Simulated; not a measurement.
# RbBeW3, r2SCAN with spin-orbit coupling: a self-consistent calculation at fixed positions

Program: an electronic-structure code (development build), plane waves with its own PAW datasets. The cell is a known structure type with other elements put in, at an estimated volume. It was generated, and needn't be a real material.

## Input

Lengths are in Å, energies in eV and positions fractional. Keys for the starting density, mixing and convergence are left out.

```yaml
crystal:
  lattice:
    - [4.199567, 0.0, 0.0]
    - [0.0, 4.199567, 0.0]
    - [0.0, 0.0, 4.199567]
  atoms:
    - { symbol: Rb, position: [0.5, 0.5, 0.5] }
    - { symbol: Be, position: [0.0, 0.0, 0.0] }
    - { symbol: W, position: [0.0, 0.0, 0.5] }
    - { symbol: W, position: [0.5, 0.0, 0.0] }
    - { symbol: W, position: [0.0, 0.5, 0.0] }
kpoints:
  mp_grid: { grid: [4, 4, 4], shift: [0.0, 0.0, 0.0] }
magnetization:
  noncollinear: true
  spin_orbit: true
scf:
  occupations: { method: fermi_dirac, width: 0.0117 }
hamiltonian:
  pseudopotentials: { kind: paw_fr }
  xc: r2scan
basis:
  ecutwfc: 500
```

## Result

- Free energy: -34473.4210 eV per cell, -6894.6842 eV per atom (its zero depends on the PAW datasets)
- Energy extrapolated to zero smearing: -34473.4196 eV per cell
- Valence electrons: 53
- k-points at the start of the run: 10
- Spin: spinor wavefunctions, with every site's spin moment under 0.01 μB

Electrons near each atom are the smooth valence density's integral over a sphere (radii in Å: Rb 1.40, Be 1.31, W 1.40). The spheres may overlap, only waves up to 11 Å⁻¹ are summed, and the values aren't ionic charges.

| Atom | Electrons |
|---|---|
| Rb 1 | 8.00 |
| Be 2 | 4.50 |
| W 3 | 12.69 |
| W 4 | 12.69 |
| W 5 | 12.69 |

Long-wave Fourier components of the smooth valence density, as its integral over the cell times exp(-iG·r), in electrons:

| h k l | d, Å | Re | Im |
|---|---|---|---|
| 0 0 1 | 4.200 | 5.34 | 0.00 |
| 0 1 0 | 4.200 | 5.34 | 0.00 |
| 1 0 0 | 4.200 | 5.34 | 0.00 |
| 0 1 1 | 2.970 | -2.40 | 0.00 |
| 0 1 -1 | 2.970 | -2.40 | 0.00 |
| 1 0 1 | 2.970 | -2.40 | 0.00 |
| 1 0 -1 | 2.970 | -2.40 | 0.00 |
| 1 1 0 | 2.970 | -2.40 | 0.00 |
| 1 -1 0 | 2.970 | -2.40 | 0.00 |
| 1 1 1 | 2.425 | -19.0 | 0.00 |
| 1 1 -1 | 2.425 | -19.0 | 0.00 |
| 1 -1 1 | 2.425 | -19.0 | 0.00 |
| 1 -1 -1 | 2.425 | -19.0 | 0.00 |
| 0 0 2 | 2.100 | 15.2 | 0.00 |

A later search on this cell and these settings reached a lower state, so the state above isn't the ground state.
